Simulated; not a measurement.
# Ge2Zr2Al8, a composed functional: a self-consistent calculation at fixed positions

Program: an electronic-structure code (development build), plane waves with its own PAW datasets. The cell is a known structure type with other elements put in, at an estimated volume. It was generated, and needn't be a real material.

## Input

Lengths are in Å, energies in eV and positions fractional. Keys for the starting density, mixing and convergence are left out.

```yaml
crystal:
  lattice:
    - [0.0, 5.388855, 0.0]
    - [5.388855, 0.0, 0.0]
    - [2.694428, 2.694428, -5.817237]
  atoms:
    - { symbol: Ge, position: [0.0, 0.0, 0.0] }
    - { symbol: Ge, position: [0.75, 0.25, 0.5] }
    - { symbol: Zr, position: [0.5, 0.5, 0.0] }
    - { symbol: Zr, position: [0.25, 0.75, 0.5] }
    - { symbol: Al, position: [0.257, 0.3509, 0.8338] }
    - { symbol: Al, position: [0.1009, 0.1592, 0.3338] }
    - { symbol: Al, position: [0.9092, 0.8153, 0.8338] }
    - { symbol: Al, position: [0.5653, 0.507, 0.3338] }
    - { symbol: Al, position: [0.493, 0.8991, 0.6662] }
    - { symbol: Al, position: [0.6491, 0.0908, 0.1662] }
    - { symbol: Al, position: [0.8408, 0.4347, 0.6662] }
    - { symbol: Al, position: [0.1847, 0.743, 0.1662] }
kpoints:
  mp_grid: { grid: [4, 4, 3], shift: [0.5, 0.5, 0.0] }
magnetization:
  spin_polarized: false
scf:
  occupations: { method: fermi_dirac }
  lower_state_search: "off"
hamiltonian:
  pseudopotentials: { kind: paw }
  xc: { exchange: r2scan, correlation: pbe }
basis:
  ecutwfc: 500
```

## Result

- Free energy: -21289.9918 eV per cell, -1774.1660 eV per atom (its zero depends on the PAW datasets)
- Energy extrapolated to zero smearing: -21289.8649 eV per cell
- Valence electrons: 76
- k-points at the start of the run: 24
- Spin: not polarised

Electrons near each atom are the smooth valence density's integral over a sphere (radii in Å: Ge 1.40, Zr 1.40, Al 1.40). The spheres may overlap, only waves up to 11 Å⁻¹ are summed, and the values aren't ionic charges.

| Atom | Electrons |
|---|---|
| Ge 1 | 14.39 |
| Ge 2 | 14.39 |
| Zr 3 | 11.18 |
| Zr 4 | 11.18 |
| Al 5 | 3.04 |
| Al 6 | 3.04 |
| Al 7 | 3.04 |
| Al 8 | 3.04 |
| Al 9 | 3.04 |
| Al 10 | 3.04 |
| Al 11 | 3.04 |
| Al 12 | 3.04 |

Long-wave Fourier components of the smooth valence density, as its integral over the cell times exp(-iG·r), in electrons:

| h k l | d, Å | Re | Im |
|---|---|---|---|
| 0 1 0 | 4.890 | 2.90 | -2.90 |
| 0 1 1 | 4.890 | 2.90 | 2.90 |
| 1 0 0 | 4.890 | 2.90 | 2.90 |
| 1 0 1 | 4.890 | 2.90 | -2.90 |
| 1 -1 1 | 3.188 | 33.2 | 0.00 |
| 1 -1 -1 | 3.188 | 33.2 | 0.00 |
| 1 1 0 | 3.188 | 33.2 | 0.00 |
| 1 1 2 | 3.188 | 33.2 | 0.00 |
| 0 1 2 | 3.148 | 4.40 | -4.40 |
| 0 1 -1 | 3.148 | 4.40 | 4.40 |
| 1 0 2 | 3.148 | 4.39 | 4.39 |
| 1 0 -1 | 3.148 | 4.39 | -4.39 |
| 0 0 2 | 2.909 | 29.1 | 0.00 |
| 0 2 1 | 2.694 | 27.2 | 0.00 |

This state isn't known to be the ground state.
